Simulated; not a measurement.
# Cr2Na2S4, r2SCAN: a self-consistent calculation at fixed positions

Program: an electronic-structure code (development build), plane waves with its own PAW datasets. The cell matches entry 1527169 of the Crystallography Open Database, at 1.048 times its volume per atom.

## Input

Lengths are in Å, energies in eV and positions fractional. Keys for the starting density, mixing and convergence are left out.

```yaml
crystal:
  lattice:
    - [13.03165293, 3.46745325, 0.0]
    - [0.92261692, -3.46745325, 0.0]
    - [6.05451801, 1.61098694, 3.07049794]
  atoms:
    - { symbol: Cr, position: [0.0, 0.0, 0.0] }
    - { symbol: Cr, position: [0.5, 0.5, 0.0] }
    - { symbol: Na, position: [0.0, 0.5, 0.5] }
    - { symbol: Na, position: [0.5, 0.0, 0.5] }
    - { symbol: S, position: [0.264, 0.0, 0.264] }
    - { symbol: S, position: [0.764, 0.5, 0.264] }
    - { symbol: S, position: [0.236, 0.5, 0.736] }
    - { symbol: S, position: [0.736, 0.0, 0.736] }
kpoints:
  mp_grid: { grid: [3, 5, 6], shift: [0.5, 0.5, 0.0] }
magnetization:
  spin_polarized: true
scf:
  occupations: { method: fermi_dirac }
hamiltonian:
  pseudopotentials: { kind: paw }
  xc: r2scan
basis:
  ecutwfc: 500
```

## Result

- Free energy: -13375.8992 eV per cell, -1671.9874 eV per atom (its zero depends on the PAW datasets)
- Energy extrapolated to zero smearing: -13375.8991 eV per cell
- Valence electrons: 70
- k-points at the start of the run: 30
- Spin: collinear
- Total spin moment of the cell: about 6.0 μB

Electrons near each atom are the smooth valence density's integral over a sphere (radii in Å: Cr 1.40, Na 1.40, S 1.32). The spheres may overlap, only waves up to 11 Å⁻¹ are summed, and the values aren't ionic charges. The spin moments are the program's own, from other spheres that don't overlap.

| Atom | Electrons | Spin moment, μB |
|---|---|---|
| Cr 1 | 13.11 | 2.89 |
| Cr 2 | 13.11 | 2.89 |
| Na 3 | 8.29 | 0.00 |
| Na 4 | 8.29 | 0.00 |
| S 5 | 5.41 | -0.08 |
| S 6 | 5.41 | -0.08 |
| S 7 | 5.41 | -0.08 |
| S 8 | 5.41 | -0.08 |

Long-wave Fourier components of the smooth valence density, as its integral over the cell times exp(-iG·r), in electrons:

| h k l | d, Å | Re | Im |
|---|---|---|---|
| 2 0 1 | 6.662 | 14.2 | 0.00 |
| 4 0 2 | 3.331 | 22.7 | 0.00 |
| 1 1 0 | 3.071 | 4.49 | 0.00 |
| 1 -1 0 | 3.071 | 4.49 | 0.00 |
| 0 0 1 | 3.071 | 4.48 | 0.00 |
| 1 1 1 | 2.967 | 21.4 | 0.00 |
| 1 -1 1 | 2.967 | 21.4 | 0.00 |
| 2 0 0 | 2.967 | 21.4 | 0.00 |
| 3 -1 1 | 2.639 | 37.3 | 0.00 |
| 3 1 1 | 2.639 | 37.3 | 0.00 |
| 2 0 2 | 2.639 | 37.3 | 0.00 |
| 3 1 2 | 2.453 | 1.04 | 0.00 |
| 3 -1 2 | 2.453 | 1.04 | 0.00 |
| 4 0 1 | 2.453 | 1.04 | 0.00 |

This state isn't known to be the ground state.
